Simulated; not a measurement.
# Ca2Ni2Os4, r2SCAN: a self-consistent calculation at fixed positions

Program: an electronic-structure code (development build), plane waves with its own PAW datasets. The cell is a known structure type with other elements put in, at an estimated volume. It was generated, and needn't be a real material.

## Input

Lengths are in Å, energies in eV and positions fractional. Keys for the starting density, mixing and convergence are left out.

```yaml
crystal:
  lattice:
    - [2.024201, 3.506016, 0.0]
    - [-2.024201, 3.506016, 0.0]
    - [0.0, 0.0, 9.996531]
  atoms:
    - { symbol: Ca, position: [0.3333, 0.3334, 0.25] }
    - { symbol: Ca, position: [0.6666, 0.6667, 0.75] }
    - { symbol: Ni, position: [0.0, 0.0, 0.0] }
    - { symbol: Ni, position: [0.0, 0.0, 0.5] }
    - { symbol: Os, position: [0.3333, 0.3334, 0.96051] }
    - { symbol: Os, position: [0.6666, 0.6667, 0.46051] }
    - { symbol: Os, position: [0.3333, 0.3334, 0.53949] }
    - { symbol: Os, position: [0.6667, 0.6667, 0.03949] }
kpoints:
  mp_grid: { grid: [5, 5, 2], shift: [0.0, 0.0, 0.5] }
magnetization:
  spin_polarized: false
scf:
  occupations: { method: fermi_dirac }
  lower_state_search: "off"
hamiltonian:
  pseudopotentials: { kind: paw }
  xc: r2scan
basis:
  ecutwfc: 500
```

## Result

- Free energy: -60921.4575 eV per cell, -7615.1822 eV per atom (its zero depends on the PAW datasets)
- Energy extrapolated to zero smearing: -60921.3727 eV per cell
- Valence electrons: 120
- k-points at the start of the run: 25
- Spin: not polarised

Electrons near each atom are the smooth valence density's integral over a sphere (radii in Å: Ca 1.40, Ni 1.38, Os 1.40). The spheres may overlap, only waves up to 11 Å⁻¹ are summed, and the values aren't ionic charges.

| Atom | Electrons |
|---|---|
| Ca 1 | 8.52 |
| Ca 2 | 8.52 |
| Ni 3 | 18.64 |
| Ni 4 | 18.64 |
| Os 5 | 15.35 |
| Os 6 | 15.35 |
| Os 7 | 15.35 |
| Os 8 | 15.35 |

Long-wave Fourier components of the smooth valence density, as its integral over the cell times exp(-iG·r), in electrons:

| h k l | d, Å | Re | Im |
|---|---|---|---|
| 0 0 2 | 4.998 | 62.2 | 0.00 |
| 0 1 0 | 3.506 | 1.78 | 0.01 |
| 1 0 0 | 3.506 | 1.78 | -0.01 |
| 1 1 0 | 3.506 | 1.79 | 0.00 |
| 0 1 1 | 3.308 | -2.05 | 0.00 |
| 0 1 -1 | 3.308 | 2.05 | 0.00 |
| 1 0 1 | 3.308 | -2.04 | 0.00 |
| 1 0 -1 | 3.308 | 2.05 | 0.01 |
| 1 1 1 | 3.308 | 2.04 | 0.00 |
| 1 1 -1 | 3.308 | -2.05 | 0.00 |
| 0 1 2 | 2.870 | 16.8 | 0.00 |
| 0 1 -2 | 2.870 | 16.8 | 0.00 |
| 1 0 2 | 2.870 | 16.8 | 0.00 |
| 1 0 -2 | 2.870 | 16.8 | 0.00 |

This state isn't known to be the ground state.
